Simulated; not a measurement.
# Ga4Mg2Gd4, LDA: a self-consistent calculation at fixed positions

Program: an electronic-structure code (development build), plane waves with its own PAW datasets. The cell is a known structure type with other elements put in, then strained and with its atoms displaced. It was generated, and needn't be a real material.

## Input

Lengths are in Å, energies in eV and positions fractional. Keys for the starting density, mixing and convergence are left out.

```yaml
crystal:
  lattice:
    - [7.462967, -0.16306, -0.064497]
    - [-0.16306, 7.566379, 0.035465]
    - [-0.037884, 0.020832, 4.375873]
  atoms:
    - { symbol: Ga, position: [0.13281, 0.633048, 0.481652] }
    - { symbol: Ga, position: [0.3917, 0.117112, 0.498975] }
    - { symbol: Ga, position: [0.87909, 0.39457, 0.482632] }
    - { symbol: Ga, position: [0.618252, 0.888895, 0.487943] }
    - { symbol: Mg, position: [0.002323, 0.007195, 0.513051] }
    - { symbol: Mg, position: [0.499393, 0.508889, 0.494469] }
    - { symbol: Gd, position: [0.175952, 0.322777, 0.003336] }
    - { symbol: Gd, position: [0.661189, 0.165874, 0.986438] }
    - { symbol: Gd, position: [0.821528, 0.663588, 0.99809] }
    - { symbol: Gd, position: [0.305608, 0.834963, 0.017236] }
kpoints:
  mp_grid: { grid: [3, 3, 4], shift: [0.5, 0.0, 0.0] }
magnetization:
  spin_polarized: false
scf:
  occupations: { method: fermi_dirac, width: 0.0286 }
  lower_state_search: "off"
hamiltonian:
  pseudopotentials: { kind: paw }
  xc: lda
basis:
  ecutwfc: 420
```

## Result

- Free energy: -55114.4099 eV per cell, -5511.4410 eV per atom (its zero depends on the PAW datasets)
- Energy extrapolated to zero smearing: -55114.0757 eV per cell
- Valence electrons: 144
- k-points at the start of the run: 19
- Spin: not polarised

Electrons near each atom are the smooth valence density's integral over a sphere (radii in Å: Ga 1.40, Mg 1.40, Gd 1.40). The spheres may overlap, only waves up to 11 Å⁻¹ are summed, and the values aren't ionic charges.

| Atom | Electrons |
|---|---|
| Ga 1 | 12.12 |
| Ga 2 | 12.16 |
| Ga 3 | 12.10 |
| Ga 4 | 12.11 |
| Mg 5 | 8.88 |
| Mg 6 | 8.88 |
| Gd 7 | 15.82 |
| Gd 8 | 15.87 |
| Gd 9 | 15.84 |
| Gd 10 | 15.88 |

Long-wave Fourier components of the smooth valence density, as its integral over the cell times exp(-iG·r), in electrons:

| h k l | d, Å | Re | Im |
|---|---|---|---|
| 0 1 0 | 7.561 | 1.50 | 0.60 |
| 1 0 0 | 7.457 | -1.25 | -1.60 |
| 1 -1 0 | 5.428 | -21.1 | -4.08 |
| 1 1 0 | 5.198 | -19.1 | 0.39 |
| 0 0 1 | 4.375 | -5.36 | -3.38 |
| 1 0 -1 | 3.802 | 3.65 | -0.59 |
| 0 1 1 | 3.802 | 2.52 | 0.20 |
| 0 2 0 | 3.780 | -5.75 | -3.07 |
| 0 1 -1 | 3.772 | -2.34 | -3.47 |
| 1 0 1 | 3.746 | -0.69 | -1.04 |
| 2 0 0 | 3.728 | -11.9 | -3.70 |
| 1 -1 -1 | 3.438 | -3.21 | -5.50 |
| 1 -2 0 | 3.432 | -10.8 | 2.15 |
| 2 -1 0 | 3.403 | 7.75 | 1.14 |

This state isn't known to be the ground state.
